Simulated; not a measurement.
# Ru2F6, LDA +U: a self-consistent calculation at fixed positions

Program: an electronic-structure code (development build), plane waves with its own PAW datasets. The cell is strained, with displaced atoms. It was generated, and needn't be a real material.

## Input

Lengths are in Å, energies in eV and positions fractional. Keys for the starting density, mixing and convergence are left out.

```yaml
crystal:
  lattice:
    - [-0.048249, -2.843299, 4.218387]
    - [2.335452, -1.546438, -4.1786]
    - [3.101671, 1.553448, 4.119812]
  atoms:
    - { symbol: Ru, position: [0.007789, 0.970481, 0.978155] }
    - { symbol: Ru, position: [0.520067, 0.476622, 0.487129] }
    - { symbol: F, position: [0.44039, 0.929489, 0.775754] }
    - { symbol: F, position: [0.089484, 0.266672, 0.80947] }
    - { symbol: F, position: [0.745648, 0.632681, 0.760359] }
    - { symbol: F, position: [0.56655, 0.134429, 0.304527] }
    - { symbol: F, position: [0.88121, 0.701934, 0.227405] }
    - { symbol: F, position: [0.267922, 0.397118, 0.209689] }
kpoints:
  mp_grid: { grid: [4, 5, 4], shift: [0.0, 0.5, 0.5] }
magnetization:
  spin_polarized: true
scf:
  occupations: { method: fermi_dirac, width: 0.0327 }
hamiltonian:
  pseudopotentials: { kind: paw }
  xc: lda
  hubbard:
    projectors: all-electron-ortho-atomic
    sites:
      - { species: Ru, l: d, u_eff: 2.97 }
      - { species: F, l: p, u_eff: 0.0 }
    v: [{ species: [Ru, F], l: [d, p], v: 0.48, r_cut: 1.952 }]
basis:
  ecutwfc: 420
```

## Result

- Free energy: -16268.1188 eV per cell, -2033.5149 eV per atom (its zero depends on the PAW datasets)
- Energy extrapolated to zero smearing: -16268.1188 eV per cell
- Valence electrons: 74
- k-points at the start of the run: 40
- Spin: collinear
- Total spin moment of the cell: about 0.0 μB

Electrons near each atom are the smooth valence density's integral over a sphere (radii in Å: Ru 1.40, F 0.96). The spheres may overlap, only waves up to 11 Å⁻¹ are summed, and the values aren't ionic charges. The spin moments are the program's own, from other spheres that don't overlap.

| Atom | Electrons | Spin moment, μB |
|---|---|---|
| Ru 1 | 15.64 | 0.53 |
| Ru 2 | 16.28 | -0.42 |
| F 3 | 6.66 | -0.02 |
| F 4 | 6.73 | 0.05 |
| F 5 | 6.82 | 0.03 |
| F 6 | 6.93 | -0.11 |
| F 7 | 6.77 | 0.01 |
| F 8 | 6.67 | 0.01 |

Long-wave Fourier components of the smooth valence density, as its integral over the cell times exp(-iG·r), in electrons:

| h k l | d, Å | Re | Im |
|---|---|---|---|
| 0 0 1 | 4.567 | 3.99 | 0.82 |
| 1 -1 1 | 4.175 | -1.33 | 3.70 |
| 1 0 0 | 4.138 | -2.37 | 1.98 |
| 0 1 0 | 4.118 | -1.96 | -0.89 |
| 1 -1 0 | 3.742 | 23.9 | -7.18 |
| 1 0 1 | 3.667 | 24.7 | -1.93 |
| 0 1 -1 | 3.606 | 22.7 | -2.25 |
| 0 1 1 | 2.703 | 11.6 | 7.58 |
| 1 0 -1 | 2.689 | 19.6 | -6.16 |
| 1 -1 2 | 2.680 | 13.9 | -3.01 |
| 2 -1 1 | 2.543 | 4.92 | -4.06 |
| 1 -2 1 | 2.513 | 2.10 | -5.16 |
| 1 1 0 | 2.475 | -2.13 | 1.73 |
| 1 -1 -1 | 2.348 | 6.40 | 2.41 |

This state isn't known to be the ground state.
